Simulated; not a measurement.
# Sb4Na4Ti4O2, PBE: a self-consistent calculation at fixed positions

Program: an electronic-structure code (development build), plane waves with its own PAW datasets. The cell matches entry 1521710 of the Crystallography Open Database, at 1.044 times its volume per atom.

## Input

Lengths are in Å, energies in eV and positions fractional. Keys for the starting density, mixing and convergence are left out.

```yaml
crystal:
  lattice:
    - [-4.21303022, 4.21303022, 16.7988828]
    - [2.10651511, -2.10651511, 8.3994414]
    - [2.10651511, 2.10651511, -8.3994414]
  atoms:
    - { symbol: Sb, position: [0.060745, 0.12149, 0.0], spin: 0.0 }
    - { symbol: Sb, position: [0.560745, 0.12149, 0.0], spin: 0.0 }
    - { symbol: Sb, position: [0.439255, 0.87851, 0.0], spin: 0.0 }
    - { symbol: Sb, position: [0.939255, 0.87851, 0.0], spin: 0.0 }
    - { symbol: Na, position: [0.1594, 0.3188, 0.0], spin: 0.0 }
    - { symbol: Na, position: [0.6594, 0.3188, 0.0], spin: 0.0 }
    - { symbol: Na, position: [0.3406, 0.6812, 0.0], spin: 0.0 }
    - { symbol: Na, position: [0.8406, 0.6812, 0.0], spin: 0.0 }
    - { symbol: Ti, position: [0.25, 0.0, 0.5], spin: 1.0 }
    - { symbol: Ti, position: [0.75, 0.0, 0.5], spin: -1.0 }
    - { symbol: Ti, position: [0.0, 0.5, 0.5], spin: 1.0 }
    - { symbol: Ti, position: [0.5, 0.5, 0.5], spin: -1.0 }
    - { symbol: O, position: [0.25, 0.5, 0.0], spin: 0.0 }
    - { symbol: O, position: [0.75, 0.5, 0.0], spin: 0.0 }
kpoints:
  mp_grid: { grid: [3, 5, 6], shift: [0.0, 0.5, 0.5] }
magnetization:
  spin_polarized: true
scf:
  occupations: { method: fermi_dirac }
hamiltonian:
  pseudopotentials: { kind: paw }
  xc: pbe
basis:
  ecutwfc: 420
```

## Result

- Free energy: -43027.4890 eV per cell, -3073.3921 eV per atom (its zero depends on the PAW datasets)
- Energy extrapolated to zero smearing: -43027.3643 eV per cell
- Valence electrons: 156
- k-points at the start of the run: 45
- Spin: collinear
- Total spin moment of the cell: about 0.0 μB

Electrons near each atom are the smooth valence density's integral over a sphere (radii in Å: Sb 1.40, Na 1.40, Ti 1.40, O 0.95). The spheres may overlap, only waves up to 11 Å⁻¹ are summed, and the values aren't ionic charges. The spin moments are the program's own, from other spheres that don't overlap.

| Atom | Electrons | Spin moment, μB |
|---|---|---|
| Sb 1 | 13.24 | 0.00 |
| Sb 2 | 13.24 | 0.00 |
| Sb 3 | 13.24 | 0.00 |
| Sb 4 | 13.24 | 0.00 |
| Na 5 | 8.27 | 0.00 |
| Na 6 | 8.27 | 0.00 |
| Na 7 | 8.27 | 0.00 |
| Na 8 | 8.27 | 0.00 |
| Ti 9 | 10.92 | 0.00 |
| Ti 10 | 10.92 | 0.00 |
| Ti 11 | 10.93 | 0.11 |
| Ti 12 | 10.93 | -0.11 |
| O 13 | 5.68 | 0.00 |
| O 14 | 5.68 | 0.00 |

Long-wave Fourier components of the smooth valence density, as its integral over the cell times exp(-iG·r), in electrons:

| h k l | d, Å | Re | Im |
|---|---|---|---|
| 2 1 -1 | 8.399 | 36.4 | 0.00 |
| 4 2 -2 | 4.200 | -3.28 | 0.00 |
| 0 1 0 | 4.087 | 9.46 | 0.00 |
| 0 1 -1 | 4.087 | 9.45 | 0.00 |
| 2 0 0 | 4.087 | 9.45 | 0.00 |
| 2 0 -1 | 4.087 | 9.46 | 0.00 |
| 2 2 -2 | 3.367 | -8.36 | 0.00 |
| 2 2 -1 | 3.367 | -8.37 | 0.00 |
| 4 1 -2 | 3.367 | -8.37 | 0.00 |
| 4 1 -1 | 3.367 | -8.36 | 0.00 |
| 0 0 1 | 2.979 | 41.9 | 0.00 |
| 2 -1 0 | 2.979 | 41.9 | 0.00 |
| 0 2 -1 | 2.808 | -34.3 | 0.00 |
| 2 1 0 | 2.808 | -34.3 | 0.00 |

This state isn't known to be the ground state.
